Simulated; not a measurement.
# Li3CaB2, PBE: a self-consistent calculation at fixed positions

Program: an electronic-structure code (development build), plane waves with its own PAW datasets. The cell is a known structure type with other elements put in, at an estimated volume, with no exact symmetry. It was generated, and needn't be a real material.

## Input

Lengths are in Å, energies in eV and positions fractional. Keys for the starting density, mixing and convergence are left out.

```yaml
crystal:
  lattice:
    - [5.45554965, -0.02815658, -0.0115459]
    - [-2.75215937, 4.71871244, -0.00157412]
    - [-0.0060712, -0.00446134, 2.86709726]
  atoms:
    - { symbol: Li, position: [0.494985, 0.000786, 0.981176] }
    - { symbol: Li, position: [0.482869, 0.486065, 0.040794] }
    - { symbol: Li, position: [0.982343, 0.490491, 0.990809] }
    - { symbol: Ca, position: [0.989528, 0.999021, 0.486168] }
    - { symbol: B, position: [0.339551, 0.679844, 0.482695] }
    - { symbol: B, position: [0.661724, 0.327206, 0.470004] }
kpoints:
  mp_grid: { grid: [4, 4, 6], shift: [0.5, 0.5, 0.0] }
magnetization:
  spin_polarized: false
scf:
  occupations: { method: fermi_dirac }
hamiltonian:
  pseudopotentials: { kind: paw }
  xc: pbe
basis:
  ecutwfc: 420
```

## Result

- Free energy: -2738.3404 eV per cell, -456.3901 eV per atom (its zero depends on the PAW datasets)
- Energy extrapolated to zero smearing: -2738.2929 eV per cell
- Valence electrons: 25
- k-points at the start of the run: 48
- Spin: not polarised

Electrons near each atom are the smooth valence density's integral over a sphere (radii in Å: Li 1.40, Ca 1.40, B 1.15). The spheres may overlap, only waves up to 11 Å⁻¹ are summed, and the values aren't ionic charges.

| Atom | Electrons |
|---|---|
| Li 1 | 3.61 |
| Li 2 | 3.50 |
| Li 3 | 3.49 |
| Ca 4 | 8.55 |
| B 5 | 2.41 |
| B 6 | 2.44 |

Long-wave Fourier components of the smooth valence density, as its integral over the cell times exp(-iG·r), in electrons:

| h k l | d, Å | Re | Im |
|---|---|---|---|
| 1 -1 0 | 4.741 | 2.69 | 0.24 |
| 0 1 0 | 4.704 | 3.06 | -0.28 |
| 1 0 0 | 4.698 | 2.64 | 0.45 |
| 0 0 1 | 2.867 | -2.49 | -1.02 |
| 1 -2 0 | 2.731 | 5.52 | 0.39 |
| 2 -1 0 | 2.728 | 5.47 | 0.26 |
| 1 1 0 | 2.707 | 5.41 | 0.29 |
| 1 -1 -1 | 2.456 | -5.54 | 0.61 |
| 1 0 -1 | 2.453 | -5.49 | -0.41 |
| 0 1 -1 | 2.452 | -5.50 | -0.55 |
| 1 -1 1 | 2.451 | -5.59 | -1.38 |
| 0 1 1 | 2.445 | -5.68 | -0.05 |
| 1 0 1 | 2.442 | -5.40 | -0.28 |
| 2 -2 0 | 2.370 | 8.66 | 0.87 |

This state isn't known to be the ground state.
